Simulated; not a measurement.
# I2Cl2Ca4, a composed functional: a self-consistent calculation at fixed positions

Program: an electronic-structure code (development build), plane waves with its own PAW datasets. The cell is a known structure type with other elements put in, at an estimated volume. It was generated, and needn't be a real material.

## Input

Lengths are in Å, energies in eV and positions fractional. Keys for the starting density, mixing and convergence are left out.

```yaml
crystal:
  lattice:
    - [2.005165, 3.473044, 0.0]
    - [-2.005165, 3.473044, 0.0]
    - [0.0, 0.0, 22.943997]
  atoms:
    - { symbol: I, position: [0.3333, 0.3334, 0.75] }
    - { symbol: I, position: [0.6666, 0.6667, 0.25] }
    - { symbol: Cl, position: [0.0, 0.0, 0.0] }
    - { symbol: Cl, position: [0.0, 0.0, 0.5] }
    - { symbol: Ca, position: [0.3333, 0.3334, 0.0826] }
    - { symbol: Ca, position: [0.6666, 0.6667, 0.5826] }
    - { symbol: Ca, position: [0.3333, 0.3334, 0.4174] }
    - { symbol: Ca, position: [0.6667, 0.6667, 0.9174] }
kpoints:
  mp_grid: { grid: [5, 5, 1], shift: [0.0, 0.0, 0.0] }
magnetization:
  spin_polarized: false
scf:
  occupations: { method: gaussian, width: 0.0242 }
  lower_state_search: "off"
hamiltonian:
  pseudopotentials: { kind: paw }
  xc:
    exchange: { pbe: { weight: 1.0, kappa: 0.834, mu: 0.207 } }
    correlation: lyp
basis:
  ecutwfc: 420
```

## Result

- Free energy: -24418.4120 eV per cell, -3052.3015 eV per atom (its zero depends on the PAW datasets)
- Energy extrapolated to zero smearing: -24418.4065 eV per cell
- Valence electrons: 88
- k-points at the start of the run: 13
- Spin: not polarised

Electrons near each atom are the smooth valence density's integral over a sphere (radii in Å: I 1.40, Cl 1.28, Ca 1.40). The spheres may overlap, only waves up to 11 Å⁻¹ are summed, and the values aren't ionic charges.

| Atom | Electrons |
|---|---|
| I 1 | 14.99 |
| I 2 | 14.99 |
| Cl 3 | 6.24 |
| Cl 4 | 6.24 |
| Ca 5 | 8.34 |
| Ca 6 | 8.34 |
| Ca 7 | 8.34 |
| Ca 8 | 8.34 |

Long-wave Fourier components of the smooth valence density, as its integral over the cell times exp(-iG·r), in electrons:

| h k l | d, Å | Re | Im |
|---|---|---|---|
| 0 0 2 | 11.472 | -0.52 | 0.00 |
| 0 0 4 | 5.736 | 25.3 | 0.00 |
| 0 0 6 | 3.824 | -42.0 | 0.00 |
| 0 1 0 | 3.473 | -15.4 | 0.01 |
| 1 0 0 | 3.473 | -15.4 | -0.01 |
| 1 1 0 | 3.473 | -15.4 | 0.00 |
| 0 1 1 | 3.434 | 9.13 | 0.00 |
| 0 1 -1 | 3.434 | -9.13 | 0.00 |
| 1 0 1 | 3.434 | 9.14 | 0.01 |
| 1 0 -1 | 3.434 | -9.13 | 0.00 |
| 1 1 1 | 3.434 | -9.14 | 0.00 |
| 1 1 -1 | 3.434 | 9.13 | 0.00 |
| 0 1 2 | 3.324 | 12.8 | 0.00 |
| 0 1 -2 | 3.324 | 12.8 | 0.00 |

This state isn't known to be the ground state.
